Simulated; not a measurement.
# Ba2HO6Fe, revPBE: a self-consistent calculation at fixed positions

Program: an electronic-structure code (development build), plane waves with its own PAW datasets. The cell is a known structure type with other elements put in, at an estimated volume. It was generated, and needn't be a real material.

## Input

Lengths are in Å, energies in eV and positions fractional. Keys for the starting density, mixing and convergence are left out.

```yaml
crystal:
  lattice:
    - [0.0, 4.01504881, 4.01504881]
    - [4.01504881, 0.0, 4.01504881]
    - [4.01504881, 4.01504881, 0.0]
  atoms:
    - { symbol: Ba, position: [0.25, 0.25, 0.25] }
    - { symbol: Ba, position: [0.75, 0.75, 0.75] }
    - { symbol: H, position: [0.0, 0.0, 0.0] }
    - { symbol: O, position: [0.7682, 0.2318, 0.2318] }
    - { symbol: O, position: [0.2318, 0.7682, 0.2318] }
    - { symbol: O, position: [0.2318, 0.7682, 0.7682] }
    - { symbol: O, position: [0.7682, 0.2318, 0.7682] }
    - { symbol: O, position: [0.2318, 0.2318, 0.7682] }
    - { symbol: O, position: [0.7682, 0.7682, 0.2318] }
    - { symbol: Fe, position: [0.5, 0.5, 0.5], spin: 4.0 }
kpoints:
  mp_grid: { grid: [4, 4, 4], shift: [0.0, 0.0, 0.0] }
magnetization:
  spin_polarized: true
scf:
  occupations: { method: gaussian, width: 0.2026 }
hamiltonian:
  pseudopotentials: { kind: paw }
  xc: revpbe
total_charge: 1
basis:
  ecutwfc: 420
```

## Result

- Free energy: -19827.3022 eV per cell, -1982.7302 eV per atom (its zero depends on the PAW datasets)
- Energy extrapolated to zero smearing: -19827.2429 eV per cell
- Valence electrons: 72
- k-points at the start of the run: 8
- Spin: collinear
- Total spin moment of the cell: about 0.0 μB

Electrons near each atom are the smooth valence density's integral over a sphere (radii in Å: Ba 1.40, H 0.66, O 0.95, Fe 1.40). The spheres may overlap, only waves up to 11 Å⁻¹ are summed, and the values aren't ionic charges. The spin moments are the program's own, from other spheres that don't overlap.

| Atom | Electrons | Spin moment, μB |
|---|---|---|
| Ba 1 | 7.36 | -0.01 |
| Ba 2 | 7.36 | -0.01 |
| H 3 | 0.32 | 0.06 |
| O 4 | 5.37 | -0.50 |
| O 5 | 5.37 | -0.50 |
| O 6 | 5.37 | -0.50 |
| O 7 | 5.37 | -0.50 |
| O 8 | 5.37 | -0.50 |
| O 9 | 5.37 | -0.50 |
| Fe 10 | 15.15 | 3.19 |

Long-wave Fourier components of the smooth valence density, as its integral over the cell times exp(-iG·r), in electrons:

| h k l | d, Å | Re | Im |
|---|---|---|---|
| 0 0 1 | 4.636 | -9.04 | 0.00 |
| 0 1 0 | 4.636 | -9.04 | 0.00 |
| 1 0 0 | 4.636 | -9.04 | 0.00 |
| 1 1 1 | 4.636 | -9.04 | 0.00 |
| 0 1 1 | 4.015 | 13.1 | 0.00 |
| 1 0 1 | 4.015 | 13.1 | 0.00 |
| 1 1 0 | 4.015 | 13.1 | 0.00 |
| 0 1 -1 | 2.839 | 9.33 | 0.00 |
| 1 0 -1 | 2.839 | 9.33 | 0.00 |
| 1 1 2 | 2.839 | 9.33 | 0.00 |
| 1 2 1 | 2.839 | 9.33 | 0.00 |
| 1 -1 0 | 2.839 | 9.33 | 0.00 |
| 2 1 1 | 2.839 | 9.33 | 0.00 |
| 0 1 2 | 2.421 | -10.3 | 0.00 |

This state isn't known to be the ground state.
